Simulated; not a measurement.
# Si2CeAg2, PBE: a self-consistent calculation at fixed positions

Program: an electronic-structure code (development build), plane waves with its own PAW datasets. The cell is strained, with displaced atoms. It was generated, and needn't be a real material.

## Input

Lengths are in Å, energies in eV and positions fractional. Keys for the starting density, mixing and convergence are left out.

```yaml
crystal:
  lattice:
    - [0.014423, 4.271014, -0.043368]
    - [4.326051, 0.014423, 0.017558]
    - [2.148242, 2.197043, -5.436775]
  atoms:
    - { symbol: Si, position: [0.368556, 0.363909, 0.234604] }
    - { symbol: Si, position: [0.626204, 0.595236, 0.753991] }
    - { symbol: Ce, position: [0.969507, 0.018372, 0.999081] }
    - { symbol: Ag, position: [0.760443, 0.266887, 0.478471] }
    - { symbol: Ag, position: [0.294842, 0.730583, 0.490112] }
kpoints:
  mp_grid: { grid: [5, 5, 4], shift: [0.0, 0.0, 0.0] }
magnetization:
  spin_polarized: false
scf:
  occupations: { method: fermi_dirac }
  lower_state_search: "off"
hamiltonian:
  pseudopotentials: { kind: paw }
  xc: pbe
basis:
  ecutwfc: 420
```

## Result

- Free energy: -23029.9176 eV per cell, -4605.9835 eV per atom (its zero depends on the PAW datasets)
- Energy extrapolated to zero smearing: -23029.7928 eV per cell
- Valence electrons: 58
- k-points at the start of the run: 51
- Spin: not polarised

Electrons near each atom are the smooth valence density's integral over a sphere (radii in Å: Si 1.40, Ce 1.40, Ag 1.40). The spheres may overlap, only waves up to 11 Å⁻¹ are summed, and the values aren't ionic charges.

| Atom | Electrons |
|---|---|
| Si 1 | 3.41 |
| Si 2 | 3.35 |
| Ce 3 | 9.26 |
| Ag 4 | 18.29 |
| Ag 5 | 18.28 |

Long-wave Fourier components of the smooth valence density, as the integral over the cell of the density times exp(-iG·r), in electrons:

| h k l | d, Å | Re | Im |
|---|---|---|---|
| 0 0 1 | 5.423 | -23.9 | -3.20 |
| 0 1 0 | 4.029 | 0.34 | -1.22 |
| 0 1 1 | 4.007 | 6.19 | -0.99 |
| 1 0 1 | 4.001 | 7.83 | 0.86 |
| 1 0 0 | 3.946 | 0.66 | 1.80 |
| 1 1 1 | 3.049 | -18.7 | 2.51 |
| 1 -1 0 | 3.029 | -17.9 | 5.64 |
| 1 0 2 | 2.787 | 0.58 | 0.79 |
| 0 1 -1 | 2.785 | 8.52 | -0.72 |
| 0 1 2 | 2.763 | 3.98 | -0.40 |
| 1 0 -1 | 2.732 | 6.40 | 0.24 |
| 0 0 2 | 2.712 | 24.9 | 4.48 |
| 1 1 2 | 2.668 | 26.6 | 1.05 |
| 1 -1 1 | 2.667 | 25.7 | -0.77 |

This state isn't known to be the ground state. Spin polarisation was switched off, and a magnetic state may lie much lower.
